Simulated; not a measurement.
# Ca4H8, r2SCAN: a self-consistent calculation at fixed positions

Program: an electronic-structure code (development build), plane waves with its own PAW datasets. The cell is strained, with displaced atoms. It was generated, and needn't be a real material.

## Input

Lengths are in Å, energies in eV and positions fractional. Keys for the starting density, mixing and convergence are left out.

```yaml
crystal:
  lattice:
    - [6.251544, 0.085644, 0.004895]
    - [0.05168, 3.641378, -0.05095]
    - [0.005603, -0.096656, 6.700188]
  atoms:
    - { symbol: Ca, position: [0.295072, 0.198196, 0.425838] }
    - { symbol: Ca, position: [0.244675, 0.78698, 0.888857] }
    - { symbol: Ca, position: [0.714492, 0.204265, 0.111213] }
    - { symbol: Ca, position: [0.751582, 0.771012, 0.65552] }
    - { symbol: H, position: [0.150856, 0.248245, 0.078054] }
    - { symbol: H, position: [0.367554, 0.73841, 0.567689] }
    - { symbol: H, position: [0.670529, 0.253582, 0.399757] }
    - { symbol: H, position: [0.889909, 0.723532, 0.913975] }
    - { symbol: H, position: [0.038621, 0.242447, 0.660249] }
    - { symbol: H, position: [0.476335, 0.765404, 0.19049] }
    - { symbol: H, position: [0.504193, 0.232359, 0.82311] }
    - { symbol: H, position: [0.948755, 0.786165, 0.321174] }
kpoints:
  mp_grid: { grid: [3, 5, 3], shift: [0.5, 0.0, 0.0] }
magnetization:
  spin_polarized: false
scf:
  occupations: { method: fermi_dirac }
  lower_state_search: "off"
hamiltonian:
  pseudopotentials: { kind: paw }
  xc: r2scan
basis:
  ecutwfc: 500
```

## Result

- Free energy: -7420.5126 eV per cell, -618.3761 eV per atom (its zero depends on the PAW datasets)
- Energy extrapolated to zero smearing: -7420.5126 eV per cell
- Valence electrons: 48
- k-points at the start of the run: 23
- Spin: not polarised

Electrons near each atom are the smooth valence density's integral over a sphere (radii in Å: Ca 1.40, H 0.66). The spheres may overlap, only waves up to 11 Å⁻¹ are summed, and the values aren't ionic charges.

| Atom | Electrons |
|---|---|
| Ca 1 | 8.45 |
| Ca 2 | 8.44 |
| Ca 3 | 8.45 |
| Ca 4 | 8.44 |
| H 5 | 0.66 |
| H 6 | 0.72 |
| H 7 | 0.69 |
| H 8 | 0.71 |
| H 9 | 0.64 |
| H 10 | 0.65 |
| H 11 | 0.65 |
| H 12 | 0.60 |

Long-wave Fourier components of the smooth valence density, as the integral over the cell of the density times exp(-iG·r), in electrons:

| h k l | d, Å | Re | Im |
|---|---|---|---|
| 0 0 1 | 6.698 | 0.51 | 2.89 |
| 1 0 0 | 6.250 | -3.59 | 0.03 |
| 1 0 1 | 4.575 | 1.78 | 4.05 |
| 1 0 -1 | 4.564 | 0.69 | -0.56 |
| 0 1 0 | 3.639 | 6.50 | 0.36 |
| 0 0 2 | 3.349 | 3.29 | -0.51 |
| 0 1 -1 | 3.237 | 13.7 | 2.34 |
| 1 1 0 | 3.184 | -1.01 | 2.24 |
| 0 1 1 | 3.160 | -13.2 | 1.06 |
| 2 0 0 | 3.125 | -19.3 | 0.80 |
| 1 -1 0 | 3.107 | -0.69 | -3.72 |
| 1 0 2 | 2.955 | 16.7 | -5.41 |
| 1 0 -2 | 2.949 | -18.3 | -5.72 |
| 1 1 -1 | 2.902 | 11.9 | 3.29 |

This state isn't known to be the ground state.
